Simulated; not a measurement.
# NiAs6Pt, a composed functional: a self-consistent calculation at fixed positions

Program: an electronic-structure code (development build), plane waves with its own PAW datasets. The cell is a known structure type with other elements put in, at an estimated volume. It was generated, and needn't be a real material.

## Input

Lengths are in Å, energies in eV and positions fractional. Keys for the starting density, mixing and convergence are left out.

```yaml
crystal:
  lattice:
    - [5.813987, 0.0, 0.0]
    - [-2.906994, 5.035066, 0.0]
    - [-2.906994, 1.678355, 5.377643]
  atoms:
    - { symbol: Ni, position: [0.5, 0.5, 0.5] }
    - { symbol: As, position: [0.242, 0.118, 0.751] }
    - { symbol: As, position: [0.882, 0.373, 0.751] }
    - { symbol: As, position: [0.627, 0.758, 0.751] }
    - { symbol: As, position: [0.758, 0.882, 0.249] }
    - { symbol: As, position: [0.118, 0.627, 0.249] }
    - { symbol: As, position: [0.373, 0.242, 0.249] }
    - { symbol: Pt, position: [0.0, 0.0, 0.0] }
kpoints:
  mp_grid: { grid: [4, 4, 4], shift: [0.0, 0.0, 0.5] }
magnetization:
  spin_polarized: false
scf:
  occupations: { method: fermi_dirac }
  lower_state_search: "off"
hamiltonian:
  pseudopotentials: { kind: paw }
  xc: { exchange: { rpw86: 0.82, b88: 0.18 }, correlation: pbe }
basis:
  ecutwfc: 420
```

## Result

- Free energy: -47759.3144 eV per cell, -5969.9143 eV per atom (its zero depends on the PAW datasets)
- Energy extrapolated to zero smearing: -47759.2388 eV per cell
- Valence electrons: 126
- k-points at the start of the run: 12
- Spin: not polarised

Electrons near each atom are the smooth valence density's integral over a sphere (radii in Å: Ni 1.38, As 1.40, Pt 1.40). The spheres may overlap, only waves up to 11 Å⁻¹ are summed, and the values aren't ionic charges.

| Atom | Electrons |
|---|---|
| Ni 1 | 18.33 |
| As 2 | 14.18 |
| As 3 | 14.18 |
| As 4 | 14.18 |
| As 5 | 14.18 |
| As 6 | 14.18 |
| As 7 | 14.18 |
| Pt 8 | 18.24 |

Long-wave Fourier components of the smooth valence density, as its integral over the cell times exp(-iG·r), in electrons:

| h k l | d, Å | Re | Im |
|---|---|---|---|
| 0 0 1 | 5.378 | -0.75 | 0.00 |
| 0 1 0 | 4.806 | 0.76 | 0.00 |
| 1 0 0 | 4.806 | 0.76 | 0.00 |
| 1 -1 -1 | 4.806 | 0.76 | 0.00 |
| 0 1 1 | 4.271 | 38.6 | 0.00 |
| 1 -1 0 | 4.271 | 38.6 | 0.00 |
| 1 0 -1 | 4.271 | 38.6 | 0.00 |
| 1 0 1 | 3.148 | 17.2 | 0.00 |
| 0 1 -1 | 3.148 | 17.2 | 0.00 |
| 1 -1 -2 | 3.148 | 17.2 | 0.00 |
| 1 -2 -1 | 2.907 | -3.83 | 0.00 |
| 1 1 0 | 2.907 | -3.83 | 0.00 |
| 2 -1 -1 | 2.907 | -3.83 | 0.00 |
| 0 1 2 | 2.717 | -4.69 | 0.00 |

This state isn't known to be the ground state.
